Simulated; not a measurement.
# BPd3Pr, r2SCAN: a self-consistent calculation at fixed positions

Program: an electronic-structure code (development build), plane waves with its own PAW datasets. The cell is a known structure type with other elements put in, then strained and with its atoms displaced. It was generated, and needn't be a real material.

## Input

Lengths are in Å, energies in eV and positions fractional. Keys for the starting density, mixing and convergence are left out.

```yaml
crystal:
  lattice:
    - [4.036736, -0.025939, 0.055597]
    - [-0.025939, 4.162136, -0.008368]
    - [0.055597, -0.008368, 4.120404]
  atoms:
    - { symbol: B, position: [0.520855, 0.506572, 0.464882] }
    - { symbol: Pd, position: [0.974646, 0.486207, 0.500944] }
    - { symbol: Pd, position: [0.495136, 0.007295, 0.485141] }
    - { symbol: Pd, position: [0.484807, 0.521116, 0.991164] }
    - { symbol: Pr, position: [0.990646, 0.993094, 0.012918] }
kpoints:
  mp_grid: { grid: [5, 4, 5], shift: [0.5, 0.5, 0.5] }
magnetization:
  spin_polarized: false
scf:
  occupations: { method: gaussian, width: 0.0108 }
  lower_state_search: standard
hamiltonian:
  pseudopotentials: { kind: paw }
  xc: r2scan
basis:
  ecutwfc: 500
```

## Result

- Free energy: -28062.1180 eV per cell, -5612.4236 eV per atom (its zero depends on the PAW datasets)
- Energy extrapolated to zero smearing: -28062.1177 eV per cell
- Valence electrons: 70
- k-points at the start of the run: 50
- Spin: not polarised

Electrons near each atom are the smooth valence density's integral over a sphere (radii in Å: B 1.15, Pd 1.40, Pr 1.40). The spheres may overlap, only waves up to 11 Å⁻¹ are summed, and the values aren't ionic charges.

| Atom | Electrons |
|---|---|
| B 1 | 3.72 |
| Pd 2 | 17.93 |
| Pd 3 | 17.82 |
| Pd 4 | 17.85 |
| Pr 5 | 10.66 |

Long-wave Fourier components of the smooth valence density, as its integral over the cell times exp(-iG·r), in electrons:

| h k l | d, Å | Re | Im |
|---|---|---|---|
| 0 1 0 | 4.162 | -7.97 | 0.45 |
| 0 0 1 | 4.119 | -8.06 | -1.57 |
| 1 0 0 | 4.035 | -8.21 | 1.20 |
| 0 1 -1 | 2.933 | -4.57 | 5.13 |
| 1 0 1 | 2.923 | -4.56 | -2.08 |
| 0 1 1 | 2.922 | -4.76 | 1.32 |
| 1 -1 0 | 2.916 | -4.97 | 0.81 |
| 1 1 0 | 2.879 | -4.46 | -2.72 |
| 1 0 -1 | 2.844 | -4.75 | -2.77 |
| 1 -1 1 | 2.405 | 30.7 | 4.50 |
| 1 1 1 | 2.379 | 30.5 | 3.16 |
| 1 -1 -1 | 2.355 | 30.3 | 2.82 |
| 1 1 -1 | 2.341 | 29.8 | 1.47 |
| 0 2 0 | 2.081 | 26.3 | -1.24 |

This state isn't known to be the ground state.
